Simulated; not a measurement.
# IMgO4Bi2, PBE: a self-consistent calculation at fixed positions

Program: an electronic-structure code (development build), plane waves with its own PAW datasets. The cell is a known structure type with other elements put in, at an estimated volume. It was generated, and needn't be a real material.

## Input

Lengths are in Å, energies in eV and positions fractional. Keys for the starting density, mixing and convergence are left out.

```yaml
crystal:
  lattice:
    - [3.924925, 0.0, 0.0]
    - [0.0, 3.924925, 0.0]
    - [0.0, 0.0, 9.278571]
  atoms:
    - { symbol: I, position: [0.0, 0.0, 0.5] }
    - { symbol: Mg, position: [0.0, 0.0, 0.0] }
    - { symbol: O, position: [0.5, 0.0, 0.85] }
    - { symbol: O, position: [0.0, 0.5, 0.85] }
    - { symbol: O, position: [0.5, 0.0, 0.15] }
    - { symbol: O, position: [0.0, 0.5, 0.15] }
    - { symbol: Bi, position: [0.5, 0.5, 0.728] }
    - { symbol: Bi, position: [0.5, 0.5, 0.272] }
kpoints:
  mp_grid: { grid: [5, 5, 2], shift: [0.5, 0.5, 0.5] }
magnetization:
  spin_polarized: false
scf:
  occupations: { method: fermi_dirac }
  lower_state_search: "off"
hamiltonian:
  pseudopotentials: { kind: paw }
  xc: pbe
basis:
  ecutwfc: 420
```

## Result

- Free energy: -36499.4570 eV per cell, -4562.4321 eV per atom (its zero depends on the PAW datasets)
- Energy extrapolated to zero smearing: -36499.3795 eV per cell
- Valence electrons: 81
- k-points at the start of the run: 6
- Spin: not polarised

Electrons near each atom are the smooth valence density's integral over a sphere (radii in Å: I 1.40, Mg 1.40, O 0.95, Bi 1.40). The spheres may overlap, only waves up to 11 Å⁻¹ are summed, and the values aren't ionic charges.

| Atom | Electrons |
|---|---|
| I 1 | 15.13 |
| Mg 2 | 8.74 |
| O 3 | 5.57 |
| O 4 | 5.57 |
| O 5 | 5.57 |
| O 6 | 5.57 |
| Bi 7 | 12.69 |
| Bi 8 | 12.69 |

Long-wave Fourier components of the smooth valence density, as its integral over the cell times exp(-iG·r), in electrons:

| h k l | d, Å | Re | Im |
|---|---|---|---|
| 0 0 1 | 9.279 | 3.52 | 0.00 |
| 0 0 2 | 4.639 | -6.09 | 0.00 |
| 0 1 0 | 3.925 | 0.48 | 0.00 |
| 1 0 0 | 3.925 | 0.48 | 0.00 |
| 0 1 1 | 3.615 | -1.40 | 0.00 |
| 0 1 -1 | 3.615 | -1.40 | 0.00 |
| 1 0 1 | 3.615 | -1.40 | 0.00 |
| 1 0 -1 | 3.615 | -1.40 | 0.00 |
| 0 0 3 | 3.093 | -14.0 | 0.00 |
| 0 1 2 | 2.996 | 32.1 | 0.00 |
| 0 1 -2 | 2.996 | 32.1 | 0.00 |
| 1 0 2 | 2.996 | 32.1 | 0.00 |
| 1 0 -2 | 2.996 | 32.1 | 0.00 |
| 1 1 0 | 2.775 | 13.6 | 0.00 |

This state isn't known to be the ground state.
